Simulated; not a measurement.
# W2Zn2O8, r2SCAN with spin-orbit coupling: a self-consistent calculation at fixed positions

Program: an electronic-structure code (development build), plane waves with its own PAW datasets. The cell is strained, with displaced atoms. It was generated, and needn't be a real material.

## Input

Lengths are in Å, energies in eV and positions fractional. Keys for the starting density, mixing and convergence are left out.

```yaml
crystal:
  lattice:
    - [4.947406, -0.083207, -0.050173]
    - [-0.10146, 5.857495, 0.034583]
    - [-0.108508, 0.030735, 4.901922]
  atoms:
    - { symbol: W, position: [0.980874, 0.187715, 0.240906] }
    - { symbol: W, position: [0.996401, 0.822379, 0.761601] }
    - { symbol: Zn, position: [0.502919, 0.663092, 0.232449] }
    - { symbol: Zn, position: [0.487471, 0.320773, 0.732216] }
    - { symbol: O, position: [0.200098, 0.099025, 0.947339] }
    - { symbol: O, position: [0.780696, 0.095794, 0.559906] }
    - { symbol: O, position: [0.77756, 0.893471, 0.058072] }
    - { symbol: O, position: [0.215494, 0.89704, 0.430371] }
    - { symbol: O, position: [0.270598, 0.38337, 0.388182] }
    - { symbol: O, position: [0.726739, 0.375593, 0.094994] }
    - { symbol: O, position: [0.74048, 0.606268, 0.601681] }
    - { symbol: O, position: [0.275441, 0.624792, 0.89495] }
kpoints:
  mp_grid: { grid: [4, 3, 4], shift: [0.5, 0.5, 0.0] }
magnetization:
  noncollinear: true
  spin_orbit: true
scf:
  occupations: { method: gaussian, width: 0.1711 }
hamiltonian:
  pseudopotentials: { kind: paw_fr }
  xc: r2scan
basis:
  ecutwfc: 500
```

## Result

- Free energy: -31944.6582 eV per cell, -2662.0548 eV per atom (its zero depends on the PAW datasets)
- Energy extrapolated to zero smearing: -31944.6582 eV per cell
- Valence electrons: 100
- k-points at the start of the run: 24
- Spin: spinor wavefunctions, with every site's spin moment under 0.01 μB

Electrons near each atom are the smooth valence density's integral over a sphere (radii in Å: W 1.40, Zn 1.40, O 0.95). The spheres may overlap, only waves up to 11 Å⁻¹ are summed, and the values aren't ionic charges.

| Atom | Electrons |
|---|---|
| W 1 | 13.04 |
| W 2 | 12.88 |
| Zn 3 | 11.37 |
| Zn 4 | 11.25 |
| O 5 | 5.79 |
| O 6 | 5.74 |
| O 7 | 5.79 |
| O 8 | 5.67 |
| O 9 | 5.72 |
| O 10 | 5.77 |
| O 11 | 5.70 |
| O 12 | 5.71 |

Long-wave Fourier components of the smooth valence density, as its integral over the cell times exp(-iG·r), in electrons:

| h k l | d, Å | Re | Im |
|---|---|---|---|
| 0 1 0 | 5.855 | 0.69 | -0.59 |
| 1 0 0 | 4.943 | 2.55 | 1.03 |
| 0 0 1 | 4.900 | 1.75 | -0.49 |
| 1 -1 0 | 3.841 | 21.0 | 0.42 |
| 0 1 1 | 3.779 | -2.81 | 2.81 |
| 0 1 -1 | 3.737 | 4.12 | 0.98 |
| 1 1 0 | 3.716 | 21.5 | 0.77 |
| 1 0 -1 | 3.537 | 0.25 | -0.22 |
| 1 0 1 | 3.426 | 1.64 | 0.43 |
| 1 -1 -1 | 3.072 | -25.0 | 1.41 |
| 1 1 -1 | 2.985 | 26.5 | -0.87 |
| 1 -1 1 | 2.977 | 26.4 | 2.67 |
| 1 1 1 | 2.937 | -24.1 | -3.51 |
| 0 2 0 | 2.927 | -11.4 | -0.02 |

This state isn't known to be the ground state.
